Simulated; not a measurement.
# SiTe2, revPBE: a self-consistent calculation at fixed positions

Program: an electronic-structure code (development build), plane waves with its own PAW datasets. The cell is strained, with displaced atoms. It was generated, and needn't be a real material.

## Input

Lengths are in Å, energies in eV and positions fractional. Keys for the starting density, mixing and convergence are left out.

```yaml
crystal:
  lattice:
    - [4.27797, 0.014143, -0.108175]
    - [-2.126737, 3.756429, 0.087422]
    - [-0.169593, 0.060345, 6.68799]
  atoms:
    - { symbol: Si, position: [0.998458, 0.00097, 0.000119] }
    - { symbol: Te, position: [0.32906, 0.643251, 0.262635] }
    - { symbol: Te, position: [0.654385, 0.332793, 0.741457] }
kpoints:
  mp_grid: { grid: [5, 5, 3], shift: [0.5, 0.5, 0.0] }
magnetization:
  spin_polarized: false
scf:
  occupations: { method: fermi_dirac }
  lower_state_search: "off"
hamiltonian:
  pseudopotentials: { kind: paw }
  xc: revpbe
basis:
  ecutwfc: 420
```

## Result

- Free energy: -14609.5136 eV per cell, -4869.8379 eV per atom (its zero depends on the PAW datasets)
- Energy extrapolated to zero smearing: -14609.4675 eV per cell
- Valence electrons: 36
- k-points at the start of the run: 38
- Spin: not polarised

Electrons near each atom are the smooth valence density's integral over a sphere (radii in Å: Si 1.40, Te 1.40). The spheres may overlap, only waves up to 11 Å⁻¹ are summed, and the values aren't ionic charges.

| Atom | Electrons |
|---|---|
| Si 1 | 2.72 |
| Te 2 | 13.90 |
| Te 3 | 13.91 |

Long-wave Fourier components of the smooth valence density, as its integral over the cell times exp(-iG·r), in electrons:

| h k l | d, Å | Re | Im |
|---|---|---|---|
| 0 0 1 | 6.681 | 1.14 | 0.02 |
| 0 1 0 | 3.763 | -10.8 | -0.94 |
| 1 0 0 | 3.728 | -9.86 | -0.58 |
| 1 -1 0 | 3.705 | -7.49 | 0.23 |
| 0 0 2 | 3.340 | -18.9 | 0.52 |
| 1 -1 -1 | 3.315 | -16.6 | 0.21 |
| 1 0 -1 | 3.305 | 19.1 | 1.17 |
| 0 1 1 | 3.304 | 18.6 | 1.08 |
| 0 1 -1 | 3.253 | -14.5 | -1.40 |
| 1 0 1 | 3.208 | -15.0 | -0.62 |
| 1 -1 1 | 3.170 | 19.4 | -0.65 |
| 1 -1 -2 | 2.549 | 8.91 | 0.03 |
| 1 0 -2 | 2.533 | 6.84 | 0.49 |
| 0 1 2 | 2.521 | 7.47 | 0.34 |

This state isn't known to be the ground state.
